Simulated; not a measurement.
# Al2As2, PBE: a self-consistent calculation at fixed positions

Program: an electronic-structure code (development build), plane waves with its own PAW datasets. The cell is disordered. It was generated, and needn't be a real material.

## Input

Lengths are in Å, energies in eV and positions fractional. Keys for the starting density, mixing and convergence are left out.

```yaml
crystal:
  lattice:
    - [4.3093, 0.550196, 0.210191]
    - [0.252719, 4.640403, -0.699005]
    - [0.854438, 0.931604, 4.869301]
  atoms:
    - { symbol: Al, position: [0.74445, 0.701792, 0.566168] }
    - { symbol: Al, position: [0.31866, 0.801663, 0.121493] }
    - { symbol: As, position: [0.807711, 0.173228, 0.911512] }
    - { symbol: As, position: [0.353668, 0.278766, 0.468667] }
kpoints:
  mp_grid: { grid: [4, 4, 4], shift: [0.0, 0.5, 0.5] }
magnetization:
  spin_polarized: false
scf:
  occupations: { method: fermi_dirac }
  lower_state_search: "off"
hamiltonian:
  pseudopotentials: { kind: paw }
  xc: pbe
basis:
  ecutwfc: 420
```

## Result

- Free energy: -10785.9610 eV per cell, -2696.4903 eV per atom (its zero depends on the PAW datasets)
- Energy extrapolated to zero smearing: -10785.9214 eV per cell
- Valence electrons: 36
- k-points at the start of the run: 32
- Spin: not polarised

Electrons near each atom are the smooth valence density's integral over a sphere (radii in Å: Al 1.40, As 1.40). The spheres may overlap, only waves up to 11 Å⁻¹ are summed, and the values aren't ionic charges.

| Atom | Electrons |
|---|---|
| Al 1 | 1.72 |
| Al 2 | 1.70 |
| As 3 | 13.72 |
| As 4 | 13.74 |

Long-wave Fourier components of the smooth valence density, as its integral over the cell times exp(-iG·r), in electrons:

| h k l | d, Å | Re | Im |
|---|---|---|---|
| 0 0 1 | 4.885 | -1.95 | 3.73 |
| 0 1 0 | 4.630 | 3.56 | -20.4 |
| 1 0 0 | 4.166 | -3.52 | 1.77 |
| 1 0 1 | 3.615 | 1.64 | 19.8 |
| 1 1 0 | 3.386 | 3.30 | 8.52 |
| 0 1 1 | 3.373 | 9.61 | 4.92 |
| 0 1 -1 | 3.348 | 3.35 | -0.63 |
| 1 1 1 | 3.080 | 16.6 | -0.21 |
| 1 -1 0 | 2.871 | 2.22 | 2.83 |
| 1 0 -1 | 2.857 | 15.2 | 11.7 |
| 1 -1 1 | 2.664 | -17.8 | 5.35 |
| 1 1 -1 | 2.559 | 12.8 | -11.3 |
| 0 0 2 | 2.443 | 11.8 | 11.0 |
| 1 0 2 | 2.362 | -7.79 | -1.96 |

This state isn't known to be the ground state.
